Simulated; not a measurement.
# S2Tl4, r2SCAN: a self-consistent calculation at fixed positions

Program: an electronic-structure code (development build), plane waves with its own PAW datasets. The cell is disordered. It was generated, and needn't be a real material.

## Input

Lengths are in Å, energies in eV and positions fractional. Keys for the starting density, mixing and convergence are left out.

```yaml
crystal:
  lattice:
    - [7.090268, 1.138073, 0.081872]
    - [-0.402849, 7.460894, -0.487302]
    - [-0.054199, 0.470219, 5.44219]
  atoms:
    - { symbol: S, position: [0.903646, 0.168514, 0.997704] }
    - { symbol: S, position: [0.050145, 0.749514, 0.484335] }
    - { symbol: Tl, position: [0.669864, 0.398859, 0.49211] }
    - { symbol: Tl, position: [0.196303, 0.189252, 0.494324] }
    - { symbol: Tl, position: [0.502112, 0.956615, 0.995366] }
    - { symbol: Tl, position: [0.288306, 0.520379, 0.985951] }
kpoints:
  mp_grid: { grid: [3, 3, 4], shift: [0.5, 0.0, 0.5] }
magnetization:
  spin_polarized: false
scf:
  occupations: { method: cold, width: 0.0926 }
  lower_state_search: "off"
hamiltonian:
  pseudopotentials: { kind: paw }
  xc: r2scan
basis:
  ecutwfc: 500
```

## Result

- Free energy: -47643.7459 eV per cell, -7940.6243 eV per atom (its zero depends on the PAW datasets)
- Energy extrapolated to zero smearing: -47643.7459 eV per cell
- Valence electrons: 64
- k-points at the start of the run: 18
- Spin: not polarised

Electrons near each atom are the smooth valence density's integral over a sphere (radii in Å: S 1.32, Tl 1.40). The spheres may overlap, only waves up to 11 Å⁻¹ are summed, and the values aren't ionic charges.

| Atom | Electrons |
|---|---|
| S 1 | 4.97 |
| S 2 | 4.93 |
| Tl 3 | 11.08 |
| Tl 4 | 11.09 |
| Tl 5 | 11.07 |
| Tl 6 | 11.09 |

Long-wave Fourier components of the smooth valence density, as its integral over the cell times exp(-iG·r), in electrons:

| h k l | d, Å | Re | Im |
|---|---|---|---|
| 0 1 0 | 7.446 | -2.68 | -12.1 |
| 1 0 0 | 7.142 | -5.88 | -10.2 |
| 0 0 1 | 5.461 | -0.01 | -0.08 |
| 1 1 0 | 5.444 | 1.41 | -1.47 |
| 1 -1 0 | 4.906 | -1.61 | 2.44 |
| 0 1 1 | 4.446 | 5.65 | 9.63 |
| 1 0 1 | 4.366 | -9.79 | -5.09 |
| 0 1 -1 | 4.362 | 6.15 | 10.1 |
| 1 0 -1 | 4.311 | -11.1 | -3.70 |
| 1 1 1 | 3.904 | -4.92 | 9.63 |
| 1 1 -1 | 3.809 | -3.58 | 9.89 |
| 0 2 0 | 3.723 | 6.23 | 1.50 |
| 1 -1 -1 | 3.657 | -11.8 | 26.0 |
| 1 -1 1 | 3.642 | -14.9 | 25.3 |

This state isn't known to be the ground state.
